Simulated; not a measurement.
# Ba4Rh2, PBE with spin-orbit coupling: a self-consistent calculation at fixed positions

Program: an electronic-structure code (development build), plane waves with its own PAW datasets. The cell is a known structure type with other elements put in, at an estimated volume. It was generated, and needn't be a real material.

## Input

Lengths are in Å, energies in eV and positions fractional. Keys for the starting density, mixing and convergence are left out.

```yaml
crystal:
  lattice:
    - [6.520707, 0.0, 0.0]
    - [0.0, 6.520707, 0.0]
    - [0.0, 0.0, 4.488524]
  atoms:
    - { symbol: Ba, position: [0.307, 0.307, 0.0] }
    - { symbol: Ba, position: [0.193, 0.807, 0.5] }
    - { symbol: Ba, position: [0.693, 0.693, 0.0] }
    - { symbol: Ba, position: [0.807, 0.193, 0.5] }
    - { symbol: Rh, position: [0.0, 0.0, 0.0] }
    - { symbol: Rh, position: [0.5, 0.5, 0.5] }
kpoints:
  mp_grid: { grid: [3, 3, 4], shift: [0.0, 0.0, 0.5] }
magnetization:
  noncollinear: true
  spin_orbit: true
scf:
  occupations: { method: gaussian, width: 0.0339 }
hamiltonian:
  pseudopotentials: { kind: paw_fr }
  xc: pbe
basis:
  ecutwfc: 420
```

## Result

- Free energy: -36625.9734 eV per cell, -6104.3289 eV per atom (its zero depends on the PAW datasets)
- Energy extrapolated to zero smearing: -36625.9698 eV per cell
- Valence electrons: 74
- k-points at the start of the run: 6
- Spin: spinor wavefunctions, with every site's spin moment under 0.01 μB

Electrons near each atom are the smooth valence density's integral over a sphere (radii in Å: Ba 1.40, Rh 1.40). The spheres may overlap, only waves up to 11 Å⁻¹ are summed, and the values aren't ionic charges.

| Atom | Electrons |
|---|---|
| Ba 1 | 7.54 |
| Ba 2 | 7.54 |
| Ba 3 | 7.54 |
| Ba 4 | 7.54 |
| Rh 5 | 16.46 |
| Rh 6 | 16.46 |

Long-wave Fourier components of the smooth valence density, as its integral over the cell times exp(-iG·r), in electrons:

| h k l | d, Å | Re | Im |
|---|---|---|---|
| 1 1 0 | 4.611 | 31.1 | 0.00 |
| 1 -1 0 | 4.611 | 31.1 | 0.00 |
| 0 1 1 | 3.697 | 18.5 | 0.00 |
| 0 1 -1 | 3.697 | 18.5 | 0.00 |
| 1 0 1 | 3.697 | 18.5 | 0.00 |
| 1 0 -1 | 3.697 | 18.5 | 0.00 |
| 0 2 0 | 3.260 | 11.1 | 0.00 |
| 2 0 0 | 3.260 | 11.1 | 0.00 |
| 1 1 1 | 3.216 | -13.6 | 0.00 |
| 1 1 -1 | 3.216 | -13.6 | 0.00 |
| 1 -1 1 | 3.216 | 13.6 | 0.00 |
| 1 -1 -1 | 3.216 | 13.6 | 0.00 |
| 1 2 0 | 2.916 | 8.01 | 0.00 |
| 1 -2 0 | 2.916 | -8.01 | 0.00 |

A later search on this cell and these settings reached a state 4.2 meV per atom lower, so the state above isn't the ground state.
